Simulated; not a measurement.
# BrSmBi2O4, r2SCAN: a self-consistent calculation at fixed positions

Program: an electronic-structure code (development build), plane waves with its own PAW datasets. The cell is a slab in vacuum. It was generated, and needn't be a real material.

## Input

Lengths are in Å, energies in eV and positions fractional. Keys for the starting density, mixing and convergence are left out.

```yaml
crystal:
  lattice:
    - [3.925143, 0.0, 0.0]
    - [0.042542, -9.289108, 0.0]
    - [0.0, 0.0, 19.11236287]
  atoms:
    - { symbol: Br, position: [0.995482, 0.493313, 0.55526169] }
    - { symbol: Sm, position: [0.015895, 0.995341, 0.55152842] }
    - { symbol: Bi, position: [0.500614, 0.277769, 0.44473831] }
    - { symbol: Bi, position: [0.502864, 0.727968, 0.45278294] }
    - { symbol: O, position: [0.018326, 0.15134, 0.45052491] }
    - { symbol: O, position: [0.51409, 0.149645, 0.55267829] }
    - { symbol: O, position: [0.969829, 0.849448, 0.45353919] }
    - { symbol: O, position: [0.498783, 0.823682, 0.55482575] }
kpoints:
  mp_grid: { grid: [5, 2, 1], shift: [0.5, 0.0, 0.0] }
magnetization:
  spin_polarized: false
scf:
  occupations: { method: fermi_dirac, width: 0.1341 }
hamiltonian:
  pseudopotentials: { kind: paw }
  xc: r2scan
efield:
  axis: 3
  dipole_correction: true
basis:
  ecutwfc: 500
```

## Result

- Free energy: -38143.4133 eV per cell, -4767.9267 eV per atom (its zero depends on the PAW datasets)
- Energy extrapolated to zero smearing: -38143.2313 eV per cell
- Valence electrons: 77
- k-points at the start of the run: 6
- Spin: not polarised

Electrons near each atom are the smooth valence density's integral over a sphere (radii in Å: Br 1.40, Sm 1.40, Bi 1.40, O 0.95). The spheres may overlap, only waves up to 11 Å⁻¹ are summed, and the values aren't ionic charges.

| Atom | Electrons |
|---|---|
| Br 1 | 5.96 |
| Sm 2 | 13.55 |
| Bi 3 | 12.53 |
| Bi 4 | 12.67 |
| O 5 | 5.59 |
| O 6 | 5.55 |
| O 7 | 5.64 |
| O 8 | 5.59 |

Long-wave Fourier components of the smooth valence density, as its integral over the cell times exp(-iG·r), in electrons:

| h k l | d, Å | Re | Im |
|---|---|---|---|
| 0 0 1 | 19.112 | -71.9 | -1.45 |
| 0 0 2 | 9.556 | 57.8 | 2.68 |
| 0 1 0 | 9.289 | 16.8 | 0.74 |
| 0 1 1 | 8.355 | -16.9 | 2.58 |
| 0 1 -1 | 8.355 | -15.0 | -4.39 |
| 0 1 2 | 6.661 | 15.0 | -5.10 |
| 0 1 -2 | 6.661 | 11.8 | 7.75 |
| 0 0 3 | 6.371 | -38.1 | -3.58 |
| 0 1 3 | 5.254 | -11.2 | 6.56 |
| 0 1 -3 | 5.254 | -7.81 | -10.2 |
| 0 0 4 | 4.778 | 16.6 | 4.14 |
| 0 2 0 | 4.645 | -12.7 | 0.99 |
| 0 2 1 | 4.513 | 12.1 | 10.1 |
| 0 2 -1 | 4.513 | 11.7 | -11.8 |

This state isn't known to be the ground state.
